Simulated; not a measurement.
# Bi2Sn2O10P2, a composed functional: a self-consistent calculation at fixed positions

Program: an electronic-structure code (development build), plane waves with its own PAW datasets. The cell is a known structure type with other elements put in, then strained and with its atoms displaced. It was generated, and needn't be a real material.

## Input

Lengths are in Å, energies in eV and positions fractional. Keys for the starting density, mixing and convergence are left out.

```yaml
crystal:
  lattice:
    - [4.2082, 5.801932, -0.116115]
    - [-3.967546, 5.785061, -0.034356]
    - [-2.06729, -0.639616, 5.149055]
  atoms:
    - { symbol: Bi, position: [0.955944, 0.272091, 0.895791] }
    - { symbol: Bi, position: [0.045697, 0.721448, 0.118999] }
    - { symbol: Sn, position: [0.725839, 0.127512, 0.312277] }
    - { symbol: Sn, position: [0.270332, 0.853224, 0.67107] }
    - { symbol: O, position: [0.915375, 0.012841, 0.746141] }
    - { symbol: O, position: [0.074325, 0.988021, 0.276494] }
    - { symbol: P, position: [0.368096, 0.32823, 0.649325] }
    - { symbol: P, position: [0.614882, 0.686548, 0.344766] }
    - { symbol: O, position: [0.239764, 0.552466, 0.605161] }
    - { symbol: O, position: [0.769655, 0.45455, 0.394051] }
    - { symbol: O, position: [0.293505, 0.143173, 0.758164] }
    - { symbol: O, position: [0.704048, 0.837201, 0.242815] }
    - { symbol: O, position: [0.452875, 0.246408, 0.393922] }
    - { symbol: O, position: [0.538947, 0.757493, 0.608565] }
    - { symbol: O, position: [0.589157, 0.289648, 0.886276] }
    - { symbol: O, position: [0.400153, 0.705013, 0.098385] }
kpoints:
  mp_grid: { grid: [3, 3, 4], shift: [0.0, 0.0, 0.0] }
magnetization:
  spin_polarized: false
scf:
  occupations: { method: fermi_dirac, width: 0.0242 }
  lower_state_search: "off"
hamiltonian:
  pseudopotentials: { kind: paw }
  xc: { exchange: r2scan, correlation: pbesol }
basis:
  ecutwfc: 500
```

## Result

- Free energy: -44165.9908 eV per cell, -2760.3744 eV per atom (its zero depends on the PAW datasets)
- Energy extrapolated to zero smearing: -44165.9872 eV per cell
- Valence electrons: 128
- k-points at the start of the run: 19
- Spin: not polarised

Electrons near each atom are the smooth valence density's integral over a sphere (radii in Å: Bi 1.40, Sn 1.40, O 0.95, P 1.39). The spheres may overlap, only waves up to 11 Å⁻¹ are summed, and the values aren't ionic charges.

| Atom | Electrons |
|---|---|
| Bi 1 | 12.54 |
| Bi 2 | 12.55 |
| Sn 3 | 12.24 |
| Sn 4 | 12.40 |
| O 5 | 5.67 |
| O 6 | 5.71 |
| P 7 | 8.03 |
| P 8 | 8.00 |
| O 9 | 5.99 |
| O 10 | 5.86 |
| O 11 | 5.78 |
| O 12 | 5.92 |
| O 13 | 5.71 |
| O 14 | 5.76 |
| O 15 | 5.86 |
| O 16 | 5.82 |

Long-wave Fourier components of the smooth valence density, as its integral over the cell times exp(-iG·r), in electrons:

| h k l | d, Å | Re | Im |
|---|---|---|---|
| 0 1 0 | 6.405 | 12.9 | 1.46 |
| 1 0 0 | 6.228 | 2.70 | -0.72 |
| 1 1 0 | 5.740 | 23.2 | 0.99 |
| 0 0 1 | 5.120 | -4.86 | -0.86 |
| 1 0 -1 | 5.020 | -5.79 | 2.47 |
| 0 1 1 | 4.588 | 8.45 | -1.79 |
| 1 1 -1 | 4.107 | -14.7 | -1.36 |
| 1 -1 -1 | 3.811 | 0.60 | 1.33 |
| 1 -1 0 | 3.780 | -9.98 | 1.33 |
| 0 1 -1 | 3.591 | -10.7 | -1.37 |
| 1 1 1 | 3.587 | 18.5 | 1.42 |
| 1 2 0 | 3.457 | 13.9 | 1.50 |
| 2 1 0 | 3.373 | 6.06 | -2.03 |
| 1 0 1 | 3.367 | 34.9 | 0.24 |

This state isn't known to be the ground state.
